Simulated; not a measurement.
# PbF2, PBE: a self-consistent calculation at fixed positions

Program: an electronic-structure code (development build), plane waves with its own PAW datasets. The system is an isolated atom, molecule or cluster in a periodic box.

## Input

Lengths are in Å, energies in eV and positions fractional. Keys for the starting density, mixing and convergence are left out.

```yaml
crystal:
  lattice:
    - [10.39062, 0.0, 0.0]
    - [0.0, 10.850782, 0.0]
    - [0.0, 0.0, 13.272016]
  atoms:
    - { symbol: Pb, position: [0.497483586, 0.501357644, 0.49705308] }
    - { symbol: F, position: [0.469834198, 0.449909385, 0.36783174] }
    - { symbol: F, position: [0.530165802, 0.550090615, 0.63216826] }
kpoints:
  mp_grid: { grid: [1, 1, 1], shift: [0.0, 0.0, 0.0] }
magnetization:
  spin_polarized: false
scf:
  occupations: { method: fermi_dirac, width: 0.0878 }
  lower_state_search: "off"
hamiltonian:
  pseudopotentials: { kind: paw }
  xc: pbe
basis:
  ecutwfc: 420
```

## Result

- Free energy: -13519.4372 eV per cell, -4506.4791 eV per atom (its zero depends on the PAW datasets)
- Energy extrapolated to zero smearing: -13519.4371 eV per cell
- Valence electrons: 28
- k-points at the start of the run: 1
- Spin: not polarised

Electrons near each atom are the smooth valence density's integral over a sphere (radii in Å: Pb 1.40, F 0.96). The spheres may overlap, only waves up to 11 Å⁻¹ are summed, and the values aren't ionic charges.

| Atom | Electrons |
|---|---|
| Pb 1 | 12.52 |
| F 2 | 6.80 |
| F 3 | 6.75 |

Long-wave Fourier components of the smooth valence density, as its integral over the cell times exp(-iG·r), in electrons:

| h k l | d, Å | Re | Im |
|---|---|---|---|
| 0 0 1 | 13.272 | -22.5 | -0.21 |
| 0 1 0 | 10.851 | -26.3 | 0.13 |
| 1 0 0 | 10.391 | -26.7 | -0.20 |
| 0 1 1 | 8.401 | 17.9 | 0.08 |
| 0 1 -1 | 8.401 | 24.5 | -0.32 |
| 1 0 1 | 8.181 | 19.4 | 0.39 |
| 1 0 -1 | 8.181 | 23.4 | -0.01 |
| 1 1 0 | 7.505 | 24.2 | 0.07 |
| 1 -1 0 | 7.505 | 25.9 | 0.31 |
| 0 0 2 | 6.636 | 10.1 | 0.39 |
| 1 1 1 | 6.533 | -14.7 | -0.26 |
| 1 1 -1 | 6.533 | -24.7 | 0.12 |
| 1 -1 1 | 6.533 | -22.0 | -0.49 |
| 1 -1 -1 | 6.533 | -19.5 | -0.11 |

This state isn't known to be the ground state.
